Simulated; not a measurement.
# Cr2F4, PBE +U: a self-consistent calculation at fixed positions

Program: an electronic-structure code (development build), plane waves with its own PAW datasets. The cell is a known structure type with other elements put in, at an estimated volume. It was generated, and needn't be a real material.

## Input

Lengths are in Å, energies in eV and positions fractional. Keys for the starting density, mixing and convergence are left out.

```yaml
crystal:
  lattice:
    - [4.89542738, 0.0, 0.0]
    - [0.0, 4.89542738, 0.0]
    - [0.0, 0.0, 3.21801739]
  atoms:
    - { symbol: Cr, position: [0.0, 0.0, 0.0], spin: 4.0 }
    - { symbol: Cr, position: [0.5, 0.5, 0.5], spin: 4.0 }
    - { symbol: F, position: [0.304, 0.304, 0.0] }
    - { symbol: F, position: [0.696, 0.696, 0.0] }
    - { symbol: F, position: [0.804, 0.196, 0.5] }
    - { symbol: F, position: [0.196, 0.804, 0.5] }
kpoints:
  mp_grid: { grid: [4, 4, 6], shift: [0.0, 0.0, 0.5] }
magnetization:
  spin_polarized: true
scf:
  occupations: { method: fermi_dirac, width: 0.0234 }
hamiltonian:
  pseudopotentials: { kind: paw }
  xc: pbe
  hubbard:
    projectors: all-electron-ortho-atomic
    sites: [{ species: Cr, l: d, u_eff: 1.93 }]
basis:
  ecutwfc: 420
```

## Result

- Free energy: -9989.3196 eV per cell, -1664.8866 eV per atom (its zero depends on the PAW datasets)
- Energy extrapolated to zero smearing: -9989.3195 eV per cell
- Valence electrons: 56
- k-points at the start of the run: 48 (the crystal's symmetry wasn't imposed)
- Spin: collinear
- Total spin moment of the cell: about 8.0 μB

Electrons near each atom are the smooth valence density's integral over a sphere (radii in Å: Cr 1.40, F 0.96). The spheres may overlap, only waves up to 11 Å⁻¹ are summed, and the values aren't ionic charges. The spin moments are the program's own, from other spheres that don't overlap.

| Atom | Electrons | Spin moment, μB |
|---|---|---|
| Cr 1 | 13.18 | 3.25 |
| Cr 2 | 13.18 | 3.25 |
| F 3 | 6.74 | 0.04 |
| F 4 | 6.74 | 0.04 |
| F 5 | 6.74 | 0.04 |
| F 6 | 6.74 | 0.04 |

Long-wave Fourier components of the smooth valence density, as the integral over the cell of the density times exp(-iG·r), in electrons:

| h k l | d, Å | Re | Im |
|---|---|---|---|
| 1 1 0 | 3.462 | 22.8 | 0.00 |
| 1 -1 0 | 3.462 | 22.8 | 0.00 |
| 0 1 1 | 2.689 | 10.5 | 0.00 |
| 0 1 -1 | 2.689 | 10.6 | 0.00 |
| 1 0 1 | 2.689 | 10.6 | 0.00 |
| 1 0 -1 | 2.689 | 10.6 | 0.00 |
| 0 2 0 | 2.448 | 1.37 | 0.00 |
| 2 0 0 | 2.448 | 1.37 | 0.00 |
| 1 1 1 | 2.357 | -16.5 | 0.00 |
| 1 1 -1 | 2.357 | -16.6 | 0.00 |
| 1 -1 1 | 2.357 | 16.6 | 0.00 |
| 1 -1 -1 | 2.357 | 16.5 | 0.00 |
| 1 2 0 | 2.189 | 10.5 | 0.00 |
| 1 -2 0 | 2.189 | -10.5 | 0.00 |

This state isn't known to be the ground state.
